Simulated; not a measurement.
# TlKO6Li6, a composed functional: a self-consistent calculation at fixed positions

Program: an electronic-structure code (development build), plane waves with its own PAW datasets. The cell is a known structure type with other elements put in, at an estimated volume, with no exact symmetry. It was generated, and needn't be a real material.

## Input

Lengths are in Å, energies in eV and positions fractional. Keys for the starting density, mixing and convergence are left out.

```yaml
crystal:
  lattice:
    - [4.16156219, 2.41026763, 2.40918445]
    - [-4.14887069, 2.41433009, 2.38315963]
    - [0.00986408, -4.80974389, 2.38132834]
  atoms:
    - { symbol: Tl, position: [0.995427, 0.999801, 0.003145] }
    - { symbol: K, position: [0.497944, 0.500194, 0.499833] }
    - { symbol: O, position: [0.275584, 0.914675, 0.279317] }
    - { symbol: O, position: [0.27148, 0.27245, 0.905527] }
    - { symbol: O, position: [0.906045, 0.276493, 0.277277] }
    - { symbol: O, position: [0.71819, 0.085272, 0.713218] }
    - { symbol: O, position: [0.086861, 0.716758, 0.721135] }
    - { symbol: O, position: [0.717249, 0.720315, 0.090617] }
    - { symbol: Li, position: [0.658361, 0.341313, 0.995563] }
    - { symbol: Li, position: [0.004204, 0.650351, 0.344173] }
    - { symbol: Li, position: [0.343815, 0.999301, 0.655216] }
    - { symbol: Li, position: [0.348619, 0.65033, 0.005121] }
    - { symbol: Li, position: [0.999951, 0.346438, 0.653958] }
    - { symbol: Li, position: [0.649899, 0.001856, 0.351082] }
kpoints:
  mp_grid: { grid: [4, 4, 4], shift: [0.5, 0.0, 0.0] }
magnetization:
  spin_polarized: false
scf:
  occupations: { method: fermi_dirac, width: 0.0186 }
  lower_state_search: "off"
hamiltonian:
  pseudopotentials: { kind: paw }
  xc: { exchange: { rpbe: 0.31, b88: 0.69 }, correlation: pbe }
basis:
  ecutwfc: 420
```

## Result

- Free energy: -17667.8834 eV per cell, -1261.9917 eV per atom (its zero depends on the PAW datasets)
- Energy extrapolated to zero smearing: -17667.8810 eV per cell
- Valence electrons: 76
- k-points at the start of the run: 32
- Spin: not polarised

Electrons near each atom are the smooth valence density's integral over a sphere (radii in Å: Tl 1.40, K 1.40, O 0.95, Li 1.40). The spheres may overlap, only waves up to 11 Å⁻¹ are summed, and the values aren't ionic charges.

| Atom | Electrons |
|---|---|
| Tl 1 | 11.81 |
| K 2 | 7.88 |
| O 3 | 5.67 |
| O 4 | 5.67 |
| O 5 | 5.68 |
| O 6 | 5.67 |
| O 7 | 5.66 |
| O 8 | 5.67 |
| Li 9 | 3.90 |
| Li 10 | 3.93 |
| Li 11 | 3.99 |
| Li 12 | 3.94 |
| Li 13 | 4.02 |
| Li 14 | 4.08 |

Long-wave Fourier components of the smooth valence density, as its integral over the cell times exp(-iG·r), in electrons:

| h k l | d, Å | Re | Im |
|---|---|---|---|
| 1 0 0 | 5.101 | 7.84 | 0.25 |
| 0 0 1 | 5.079 | 7.35 | -0.11 |
| 0 1 0 | 5.075 | 7.99 | -0.18 |
| 0 1 -1 | 4.168 | 4.79 | 0.32 |
| 1 0 -1 | 4.164 | 5.07 | 0.20 |
| 1 -1 0 | 4.155 | 4.81 | 0.40 |
| 1 1 -1 | 3.231 | 13.4 | 0.31 |
| 1 -1 1 | 3.224 | 13.5 | 0.08 |
| 1 1 0 | 3.218 | 9.91 | -0.04 |
| 1 0 1 | 3.215 | 10.6 | 0.11 |
| 1 -1 -1 | 3.208 | 13.5 | 0.17 |
| 0 1 1 | 3.201 | 10.1 | -0.10 |
| 2 0 -1 | 2.553 | -12.4 | 0.04 |
| 2 0 0 | 2.550 | -0.82 | -0.32 |

This state isn't known to be the ground state.
